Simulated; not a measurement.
# WEu, PBE: a self-consistent calculation at fixed positions

Program: an electronic-structure code (development build), plane waves with its own PAW datasets. The cell is a known structure type with other elements put in, then strained and with its atoms displaced. It was generated, and needn't be a real material.

## Input

Lengths are in Å, energies in eV and positions fractional. Keys for the starting density, mixing and convergence are left out.

```yaml
crystal:
  lattice:
    - [-0.008744, 3.022621, 3.194304]
    - [3.053479, 0.071959, 3.113601]
    - [3.073531, 2.96197, 0.051907]
  atoms:
    - { symbol: W, position: [0.993864, 0.993013, 0.019107], spin: 1.0 }
    - { symbol: Eu, position: [0.493404, 0.50911, 0.50227], spin: -7.0 }
kpoints:
  mp_grid: { grid: [5, 5, 5], shift: [0.5, 0.5, 0.0] }
magnetization:
  spin_polarized: true
scf:
  occupations: { method: fermi_dirac }
hamiltonian:
  pseudopotentials: { kind: paw }
  xc: pbe
basis:
  ecutwfc: 420
```

## Result

- Free energy: -19147.0162 eV per cell, -9573.5081 eV per atom (its zero depends on the PAW datasets)
- Energy extrapolated to zero smearing: -19146.9316 eV per cell
- Valence electrons: 31
- k-points at the start of the run: 63
- Spin: collinear
- Total spin moment of the cell: about -6.0 μB

Electrons near each atom are the smooth valence density's integral over a sphere (radii in Å: W 1.40, Eu 1.40). The spheres may overlap, only waves up to 11 Å⁻¹ are summed, and the values aren't ionic charges. The spin moments are the program's own, from other spheres that don't overlap.

| Atom | Electrons | Spin moment, μB |
|---|---|---|
| W 1 | 12.16 | 0.45 |
| Eu 2 | 14.92 | -6.43 |

Long-wave Fourier components of the smooth valence density, as its integral over the cell times exp(-iG·r), in electrons:

| h k l | d, Å | Re | Im |
|---|---|---|---|
| 1 0 0 | 3.577 | -2.42 | -0.13 |
| 1 1 1 | 3.564 | -2.42 | 0.01 |
| 0 0 1 | 3.483 | -2.47 | -0.86 |
| 0 1 0 | 3.453 | -2.40 | 0.99 |
| 1 1 0 | 3.126 | 17.6 | 0.47 |
| 0 1 1 | 3.068 | 17.2 | -1.27 |
| 1 0 1 | 2.954 | 16.5 | -0.33 |
| 1 0 -1 | 2.200 | 11.5 | 1.12 |
| 2 1 1 | 2.195 | 11.5 | 0.08 |
| 1 2 1 | 2.179 | 11.4 | -0.56 |
| 1 1 2 | 2.132 | 10.9 | -0.99 |
| 1 -1 0 | 2.124 | 10.9 | 0.62 |
| 0 1 -1 | 2.102 | 10.7 | 0.43 |
| 2 1 0 | 1.899 | -1.89 | 0.28 |

This state isn't known to be the ground state.
